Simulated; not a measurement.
# Sn2Li4Au2, a composed functional: a self-consistent calculation at fixed positions

Program: an electronic-structure code (development build), plane waves with its own PAW datasets. The cell is strained, with displaced atoms. It was generated, and needn't be a real material.

## Input

Lengths are in Å, energies in eV and positions fractional. Keys for the starting density, mixing and convergence are left out.

```yaml
crystal:
  lattice:
    - [-3.213787, 6.272524, 3.144734]
    - [3.155887, -0.034284, 3.155402]
    - [3.147293, 3.11586, -0.02569]
  atoms:
    - { symbol: Sn, position: [0.013368, 0.084864, 0.993511] }
    - { symbol: Sn, position: [0.520329, 0.399232, 0.972363] }
    - { symbol: Li, position: [0.240867, 0.750648, 0.457313] }
    - { symbol: Li, position: [0.732052, 0.20846, 0.475758] }
    - { symbol: Li, position: [0.089563, 0.415249, 0.31599] }
    - { symbol: Li, position: [0.63788, 0.824384, 0.280669] }
    - { symbol: Au, position: [0.375088, 0.115517, 0.76183] }
    - { symbol: Au, position: [0.891155, 0.684123, 0.611742] }
kpoints:
  mp_grid: { grid: [2, 3, 3], shift: [0, 0, 0] }
magnetization:
  spin_polarized: false
scf:
  occupations: { method: fermi_dirac, width: 0.0146 }
hamiltonian:
  pseudopotentials: { kind: paw }
  xc: { preset: r2scan0, exx: 0.199 }
basis:
  ecutwfc: 500
```

## Result

The hybrid ran on the mesh above. Its free energy and density were then corrected to a 3×5×5 mesh, by adding the change that an r2SCAN run showed between the two meshes.

- Free energy: -39221.2696 eV per cell, -4902.6587 eV per atom (its zero depends on the PAW datasets)
- Valence electrons: 78
- k-points at the start of the run: 10
- Spin: not polarised

Electrons near each atom are the smooth valence density's integral over a sphere (radii in Å: Sn 1.40, Li 1.40, Au 1.40). The spheres may overlap, only waves up to 11 Å⁻¹ are summed, and the values aren't ionic charges.

| Atom | Electrons |
|---|---|
| Sn 1 | 12.69 |
| Sn 2 | 12.55 |
| Li 3 | 2.97 |
| Li 4 | 2.98 |
| Li 5 | 3.08 |
| Li 6 | 2.98 |
| Au 7 | 18.15 |
| Au 8 | 18.25 |

Long-wave Fourier components of the smooth valence density, as the integral over the cell of the density times exp(-iG·r), in electrons:

| h k l | d, Å | Re | Im |
|---|---|---|---|
| 1 0 0 | 7.307 | 1.62 | -0.17 |
| 0 1 0 | 3.822 | 5.10 | -6.30 |
| 0 1 1 | 3.792 | 9.06 | -14.6 |
| 1 0 1 | 3.787 | -4.88 | -11.4 |
| 1 -1 0 | 3.662 | 14.0 | -25.3 |
| 2 0 0 | 3.654 | 17.8 | 18.3 |
| 0 0 1 | 3.649 | 4.07 | 19.6 |
| 1 1 1 | 3.609 | 17.3 | -23.0 |
| 1 -1 -1 | 3.166 | -8.82 | 1.16 |
| 1 1 0 | 3.165 | -8.81 | 4.50 |
| 2 0 1 | 3.134 | -4.98 | -6.32 |
| 1 0 -1 | 2.912 | -11.1 | -2.10 |
| 2 -1 0 | 2.909 | 2.26 | 12.2 |
| 2 1 1 | 2.869 | 2.30 | -6.09 |

This state isn't known to be the ground state.
